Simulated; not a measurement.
# H8F2N2, a composed functional: a self-consistent calculation at fixed positions

Program: an electronic-structure code (development build), plane waves with its own PAW datasets. The cell comes from a database entry, at a slightly scaled volume.

## Input

Lengths are in Å, energies in eV and positions fractional. Keys for the starting density, mixing and convergence are left out.

```yaml
crystal:
  lattice:
    - [2.230039, 3.86254, 0.0]
    - [-2.230039, 3.86254, 0.0]
    - [0.0, 0.0, 7.197677]
  atoms:
    - { symbol: H, position: [0.457536, 0.084928, 0.428051] }
    - { symbol: H, position: [0.915072, 0.542464, 0.928051] }
    - { symbol: H, position: [0.457587, 0.457571, 0.428071] }
    - { symbol: H, position: [0.542429, 0.915158, 0.928071] }
    - { symbol: H, position: [0.084842, 0.457571, 0.428071] }
    - { symbol: H, position: [0.542429, 0.542413, 0.928071] }
    - { symbol: H, position: [0.3333, 0.3334, 0.217] }
    - { symbol: H, position: [0.6666, 0.6667, 0.717] }
    - { symbol: F, position: [0.3333, 0.3334, 0.0] }
    - { symbol: F, position: [0.6666, 0.6667, 0.5] }
    - { symbol: "N", position: [0.3333, 0.3334, 0.3781] }
    - { symbol: "N", position: [0.6666, 0.6667, 0.8781] }
kpoints:
  mp_grid: { grid: [5, 5, 3], shift: [0.0, 0.0, 0.5] }
magnetization:
  spin_polarized: false
scf:
  occupations: { method: fermi_dirac }
  lower_state_search: "off"
hamiltonian:
  pseudopotentials: { kind: paw }
  xc: { exchange: { pbe: 0.76, slater: 0.24 }, correlation: lda }
basis:
  ecutwfc: 420
```

## Result

- Free energy: -2532.0900 eV per cell, -211.0075 eV per atom (its zero depends on the PAW datasets)
- Energy extrapolated to zero smearing: -2532.0900 eV per cell
- Valence electrons: 32
- k-points at the start of the run: 24
- Spin: not polarised

Electrons near each atom are the smooth valence density's integral over a sphere (radii in Å: H 0.66, F 0.96, N 1.02). The spheres may overlap, only waves up to 11 Å⁻¹ are summed, and the values aren't ionic charges.

| Atom | Electrons |
|---|---|
| H 1 | 0.94 |
| H 2 | 0.94 |
| H 3 | 0.94 |
| H 4 | 0.94 |
| H 5 | 0.94 |
| H 6 | 0.94 |
| H 7 | 0.74 |
| H 8 | 0.74 |
| F 9 | 6.70 |
| F 10 | 6.70 |
| N 11 | 5.61 |
| N 12 | 5.61 |

Long-wave Fourier components of the smooth valence density, as its integral over the cell times exp(-iG·r), in electrons:

| h k l | d, Å | Re | Im |
|---|---|---|---|
| 0 1 0 | 3.862 | -12.3 | 0.00 |
| 1 0 0 | 3.862 | -12.3 | 0.00 |
| 1 1 0 | 3.862 | -12.3 | 0.00 |
| 0 0 2 | 3.599 | 13.5 | 10.3 |
| 0 1 1 | 3.403 | -6.12 | -4.52 |
| 0 1 -1 | 3.403 | 6.12 | -4.53 |
| 1 0 1 | 3.403 | -6.12 | -4.53 |
| 1 0 -1 | 3.403 | 6.12 | -4.52 |
| 1 1 1 | 3.403 | 6.12 | 4.53 |
| 1 1 -1 | 3.403 | -6.12 | 4.53 |
| 0 1 2 | 2.633 | -5.42 | -3.79 |
| 0 1 -2 | 2.633 | -5.42 | 3.79 |
| 1 0 2 | 2.633 | -5.42 | -3.79 |
| 1 0 -2 | 2.633 | -5.42 | 3.79 |

This state isn't known to be the ground state.
